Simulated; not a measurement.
# Br2CaC2F8, a composed functional: a self-consistent calculation at fixed positions

Program: an electronic-structure code (development build), plane waves with its own PAW datasets. The cell is a known structure type with other elements put in, then strained and with its atoms displaced. It was generated, and needn't be a real material.

## Input

Lengths are in Å, energies in eV and positions fractional. Keys for the starting density, mixing and convergence are left out.

```yaml
crystal:
  lattice:
    - [-0.001128, 3.915868, -0.003417]
    - [3.913139, -0.001127, 0.003284]
    - [1.946549, 1.967204, -11.22812]
  atoms:
    - { symbol: Br, position: [0.722307, 0.70023, 0.625896] }
    - { symbol: Br, position: [0.312141, 0.345952, 0.36907] }
    - { symbol: Ca, position: [0.509887, 0.497292, 0.003875] }
    - { symbol: C, position: [0.90709, 0.877208, 0.195899] }
    - { symbol: C, position: [0.09462, 0.068927, 0.811458] }
    - { symbol: F, position: [0.223936, 0.722675, 0.493828] }
    - { symbol: F, position: [0.744393, 0.234918, 0.514208] }
    - { symbol: F, position: [0.617822, 0.932431, 0.142684] }
    - { symbol: F, position: [0.235626, 0.90101, 0.120907] }
    - { symbol: F, position: [0.348671, 0.038073, 0.887756] }
    - { symbol: F, position: [0.730646, 0.052891, 0.873074] }
    - { symbol: F, position: [0.839092, 0.881726, 0.29817] }
    - { symbol: F, position: [0.185284, 0.133411, 0.676789] }
kpoints:
  mp_grid: { grid: [5, 5, 2], shift: [0.5, 0.0, 0.0] }
magnetization:
  spin_polarized: false
scf:
  occupations: { method: fermi_dirac }
  lower_state_search: "off"
hamiltonian:
  pseudopotentials: { kind: paw }
  xc: { exchange: r2scan, correlation: pbe }
basis:
  ecutwfc: 500
```

## Result

- Free energy: -14359.6148 eV per cell, -1104.5858 eV per atom (its zero depends on the PAW datasets)
- Energy extrapolated to zero smearing: -14359.4523 eV per cell
- Valence electrons: 88
- k-points at the start of the run: 26
- Spin: not polarised

Electrons near each atom are the smooth valence density's integral over a sphere (radii in Å: Br 1.40, Ca 1.40, C 1.06, F 0.96). The spheres may overlap, only waves up to 11 Å⁻¹ are summed, and the values aren't ionic charges.

| Atom | Electrons |
|---|---|
| Br 1 | 5.80 |
| Br 2 | 5.93 |
| Ca 3 | 8.36 |
| C 4 | 5.88 |
| C 5 | 4.24 |
| F 6 | 6.58 |
| F 7 | 6.58 |
| F 8 | 7.00 |
| F 9 | 6.97 |
| F 10 | 7.03 |
| F 11 | 6.98 |
| F 12 | 7.04 |
| F 13 | 6.65 |

Long-wave Fourier components of the smooth valence density, as its integral over the cell times exp(-iG·r), in electrons:

| h k l | d, Å | Re | Im |
|---|---|---|---|
| 0 0 1 | 11.228 | 3.14 | -1.17 |
| 0 0 2 | 5.614 | 6.11 | -2.11 |
| 1 0 1 | 3.859 | -7.45 | -0.12 |
| 1 0 0 | 3.857 | -6.09 | -0.71 |
| 0 1 0 | 3.856 | 23.1 | 3.21 |
| 0 1 1 | 3.854 | 22.3 | 3.47 |
| 0 0 3 | 3.743 | -9.86 | 5.38 |
| 1 0 2 | 3.472 | -11.6 | -2.81 |
| 0 1 -1 | 3.470 | -3.01 | 1.02 |
| 1 0 -1 | 3.467 | -15.4 | -0.54 |
| 0 1 2 | 3.466 | -5.14 | -1.45 |
| 1 0 3 | 2.954 | -13.1 | -2.07 |
| 0 1 -2 | 2.953 | -21.3 | -1.97 |
| 1 0 -2 | 2.949 | -9.24 | -1.78 |

This state isn't known to be the ground state.
